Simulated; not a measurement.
# Bi4Rb2, a composed functional: a self-consistent calculation at fixed positions

Program: an electronic-structure code (development build), plane waves with its own PAW datasets. The cell is a known structure type with other elements put in, at an estimated volume. It was generated, and needn't be a real material.

## Input

Lengths are in Å, energies in eV and positions fractional. Keys for the starting density, mixing and convergence are left out.

```yaml
crystal:
  lattice:
    - [4.757601, 0.0, 0.0]
    - [0.0, 4.757601, 0.0]
    - [0.0, 0.0, 9.534469]
  atoms:
    - { symbol: Bi, position: [0.0, 0.0, 0.0] }
    - { symbol: Bi, position: [0.5, 0.5, 0.0] }
    - { symbol: Bi, position: [0.5, 0.0, 0.643] }
    - { symbol: Bi, position: [0.0, 0.5, 0.357] }
    - { symbol: Rb, position: [0.5, 0.0, 0.28] }
    - { symbol: Rb, position: [0.0, 0.5, 0.72] }
kpoints:
  mp_grid: { grid: [4, 4, 2], shift: [0.0, 0.0, 0.5] }
magnetization:
  spin_polarized: false
scf:
  occupations: { method: fermi_dirac, width: 0.0138 }
  lower_state_search: "off"
hamiltonian:
  pseudopotentials: { kind: paw }
  xc: { exchange: r2scan, correlation: pbe }
basis:
  ecutwfc: 500
```

## Result

- Free energy: -56189.8022 eV per cell, -9364.9670 eV per atom (its zero depends on the PAW datasets)
- Energy extrapolated to zero smearing: -56189.7983 eV per cell
- Valence electrons: 78
- k-points at the start of the run: 6
- Spin: not polarised

Electrons near each atom are the smooth valence density's integral over a sphere (radii in Å: Bi 1.40, Rb 1.40). The spheres may overlap, only waves up to 11 Å⁻¹ are summed, and the values aren't ionic charges.

| Atom | Electrons |
|---|---|
| Bi 1 | 12.74 |
| Bi 2 | 12.74 |
| Bi 3 | 12.74 |
| Bi 4 | 12.74 |
| Rb 5 | 7.56 |
| Rb 6 | 7.56 |

Long-wave Fourier components of the smooth valence density, as its integral over the cell times exp(-iG·r), in electrons:

| h k l | d, Å | Re | Im |
|---|---|---|---|
| 0 0 1 | 9.534 | 7.39 | 0.00 |
| 0 0 2 | 4.767 | 5.77 | 0.00 |
| 0 1 1 | 4.257 | 0.00 | 5.09 |
| 0 1 -1 | 4.257 | 0.00 | -5.09 |
| 1 0 1 | 4.257 | 0.00 | -5.09 |
| 1 0 -1 | 4.257 | 0.00 | 5.09 |
| 0 1 2 | 3.368 | 0.00 | -13.7 |
| 0 1 -2 | 3.368 | 0.00 | 13.7 |
| 1 0 2 | 3.368 | 0.00 | 13.7 |
| 1 0 -2 | 3.368 | 0.00 | -13.7 |
| 1 1 0 | 3.364 | -9.40 | 0.00 |
| 1 -1 0 | 3.364 | -9.40 | 0.00 |
| 0 0 3 | 3.178 | 36.5 | 0.00 |
| 1 1 1 | 3.172 | 28.6 | 0.00 |

This state isn't known to be the ground state.
